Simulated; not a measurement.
# Na, r2SCAN: a self-consistent calculation at fixed positions

Program: an electronic-structure code (development build), plane waves with its own PAW datasets. The system is an isolated atom, molecule or cluster in a periodic box.

## Input

Lengths are in Å, energies in eV and positions fractional. Keys for the starting density, mixing and convergence are left out.

```yaml
crystal:
  lattice:
    - [8.431627, 0.0, 0.0]
    - [0.0, 10.401561, 0.0]
    - [0.0, 0.0, 11.768374]
  atoms:
    - { symbol: Na, position: [0.153323, 0.770562, 0.714125] }
kpoints:
  mp_grid: { grid: [1, 1, 1], shift: [0.0, 0.0, 0.0] }
magnetization:
  spin_polarized: false
scf:
  occupations: { method: fermi_dirac }
  lower_state_search: "off"
hamiltonian:
  pseudopotentials: { kind: paw }
  xc: r2scan
basis:
  ecutwfc: 500
```

## Result

- Free energy: -1487.3910 eV per cell, -1487.3910 eV per atom (its zero depends on the PAW datasets)
- Energy extrapolated to zero smearing: -1487.3217 eV per cell
- Valence electrons: 9
- k-points at the start of the run: 1
- Spin: not polarised

Electrons near each atom are the smooth valence density's integral over a sphere (radii in Å: Na 1.40). The spheres may overlap, only waves up to 11 Å⁻¹ are summed, and the values aren't ionic charges.

| Atom | Electrons |
|---|---|
| Na 1 | 8.13 |

Long-wave Fourier components of the smooth valence density, as its integral over the cell times exp(-iG·r), in electrons:

| h k l | d, Å | Re | Im |
|---|---|---|---|
| 0 0 1 | 11.768 | -1.93 | 8.44 |
| 0 1 0 | 10.402 | 1.10 | 8.49 |
| 1 0 0 | 8.432 | 4.75 | -6.84 |
| 0 1 1 | 7.794 | -8.26 | -0.80 |
| 0 1 -1 | 7.794 | 7.78 | -2.88 |
| 1 0 1 | 6.854 | 5.46 | 6.00 |
| 1 0 -1 | 6.854 | -7.53 | -3.03 |
| 1 1 0 | 6.550 | 7.15 | 3.71 |
| 1 -1 0 | 6.550 | -5.97 | -5.41 |
| 0 0 2 | 5.884 | -7.16 | -3.46 |
| 1 1 1 | 5.723 | -5.10 | 6.01 |
| 1 1 -1 | 5.723 | 1.97 | -7.63 |
| 1 -1 1 | 5.723 | 6.46 | -4.51 |
| 1 -1 -1 | 5.723 | -3.86 | 6.87 |

This state isn't known to be the ground state.
